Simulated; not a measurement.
# Re4Mg2, a composed functional: a self-consistent calculation at fixed positions

Program: an electronic-structure code (development build), plane waves with its own PAW datasets. The cell is a known structure type with other elements put in, at an estimated volume. It was generated, and needn't be a real material.

## Input

Lengths are in Å, energies in eV and positions fractional. Keys for the starting density, mixing and convergence are left out.

```yaml
crystal:
  lattice:
    - [5.283422, 0.0, 0.0]
    - [0.0, 5.283422, 0.0]
    - [0.0, 0.0, 3.53316]
  atoms:
    - { symbol: Re, position: [0.306, 0.306, 0.0] }
    - { symbol: Re, position: [0.194, 0.806, 0.5] }
    - { symbol: Re, position: [0.694, 0.694, 0.0] }
    - { symbol: Re, position: [0.806, 0.194, 0.5] }
    - { symbol: Mg, position: [0.0, 0.0, 0.0] }
    - { symbol: Mg, position: [0.5, 0.5, 0.5] }
kpoints:
  mp_grid: { grid: [4, 4, 5], shift: [0.5, 0.5, 0.5] }
magnetization:
  spin_polarized: false
scf:
  occupations: { method: gaussian, width: 0.1344 }
  lower_state_search: "off"
hamiltonian:
  pseudopotentials: { kind: paw }
  xc: { exchange: { rpw86: 0.59, b88: 0.41 }, correlation: lyp }
basis:
  ecutwfc: 420
```

## Result

- Free energy: -47502.7701 eV per cell, -7917.1284 eV per atom (its zero depends on the PAW datasets)
- Energy extrapolated to zero smearing: -47502.7268 eV per cell
- Valence electrons: 80
- k-points at the start of the run: 9
- Spin: not polarised

Electrons near each atom are the smooth valence density's integral over a sphere (radii in Å: Re 1.40, Mg 1.40). The spheres may overlap, only waves up to 11 Å⁻¹ are summed, and the values aren't ionic charges.

| Atom | Electrons |
|---|---|
| Re 1 | 13.58 |
| Re 2 | 13.58 |
| Re 3 | 13.58 |
| Re 4 | 13.58 |
| Mg 5 | 11.09 |
| Mg 6 | 11.09 |

Long-wave Fourier components of the smooth valence density, as its integral over the cell times exp(-iG·r), in electrons:

| h k l | d, Å | Re | Im |
|---|---|---|---|
| 1 1 0 | 3.736 | 20.5 | 0.00 |
| 1 -1 0 | 3.736 | 20.5 | 0.00 |
| 0 1 1 | 2.937 | 3.09 | 0.00 |
| 0 1 -1 | 2.937 | 3.09 | 0.00 |
| 1 0 1 | 2.937 | 3.09 | 0.00 |
| 1 0 -1 | 2.937 | 3.09 | 0.00 |
| 0 2 0 | 2.642 | -7.97 | 0.00 |
| 2 0 0 | 2.642 | -7.97 | 0.00 |
| 1 1 1 | 2.567 | -23.9 | 0.00 |
| 1 1 -1 | 2.567 | -23.9 | 0.00 |
| 1 -1 1 | 2.567 | 23.9 | 0.00 |
| 1 -1 -1 | 2.567 | 23.9 | 0.00 |
| 1 2 0 | 2.363 | 14.6 | 0.00 |
| 1 -2 0 | 2.363 | -14.6 | 0.00 |

This state isn't known to be the ground state.
